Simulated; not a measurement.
# Pb3Nb, a composed functional: a self-consistent calculation at fixed positions

Program: an electronic-structure code (development build), plane waves with its own PAW datasets. The cell is a known structure type with other elements put in, at an estimated volume. It was generated, and needn't be a real material.

## Input

Lengths are in Å, energies in eV and positions fractional. Keys for the starting density, mixing and convergence are left out.

```yaml
crystal:
  lattice:
    - [0.0, 4.427723, 0.0]
    - [4.427723, 0.0, 0.0]
    - [2.213862, 2.213862, -5.080792]
  atoms:
    - { symbol: Pb, position: [0.5, 0.5, 0.0] }
    - { symbol: Pb, position: [0.75, 0.25, 0.5] }
    - { symbol: Pb, position: [0.25, 0.75, 0.5] }
    - { symbol: Nb, position: [0.0, 0.0, 0.0] }
kpoints:
  mp_grid: { grid: [3, 3, 2], shift: [0, 0, 0] }
magnetization:
  spin_polarized: false
scf:
  occupations: { method: fermi_dirac }
hamiltonian:
  pseudopotentials: { kind: paw }
  xc:
    exchange: pbe
    correlation: pbe
    exx: { coeff: 0.447, omega: 0.293 }
basis:
  ecutwfc: 420
```

## Result

The hybrid ran on the mesh above. Its free energy and density were then corrected to a 5×5×4 mesh, by adding the change that a PBE run showed between the two meshes.

- Free energy: -40292.5403 eV per cell, -10073.1351 eV per atom (its zero depends on the PAW datasets)
- Valence electrons: 55
- k-points at the start of the run: 8
- Spin: not polarised

Electrons near each atom are the smooth valence density's integral over a sphere (radii in Å: Pb 1.40, Nb 1.40). The spheres may overlap, only waves up to 11 Å⁻¹ are summed, and the values aren't ionic charges.

| Atom | Electrons |
|---|---|
| Pb 1 | 12.11 |
| Pb 2 | 12.09 |
| Pb 3 | 12.09 |
| Nb 4 | 10.93 |

Long-wave Fourier components of the smooth valence density, as its integral over the cell times exp(-iG·r), in electrons:

| h k l | d, Å | Re | Im |
|---|---|---|---|
| 0 0 1 | 5.081 | -0.89 | 0.00 |
| 0 1 0 | 4.059 | -0.90 | 0.00 |
| 1 0 1 | 4.059 | -0.90 | 0.00 |
| 0 1 1 | 4.059 | -0.90 | 0.00 |
| 1 0 0 | 4.059 | -0.90 | 0.00 |
| 1 1 1 | 3.131 | -0.92 | 0.00 |
| 1 -1 0 | 3.131 | -0.91 | 0.00 |
| 1 0 2 | 2.690 | -0.92 | 0.00 |
| 0 1 2 | 2.690 | -0.92 | 0.00 |
| 0 1 -1 | 2.690 | -0.93 | 0.00 |
| 1 0 -1 | 2.690 | -0.93 | 0.00 |
| 1 -1 1 | 2.665 | 25.4 | 0.00 |
| 1 1 0 | 2.665 | 25.4 | 0.00 |
| 1 1 2 | 2.665 | 25.4 | 0.00 |

This state isn't known to be the ground state.
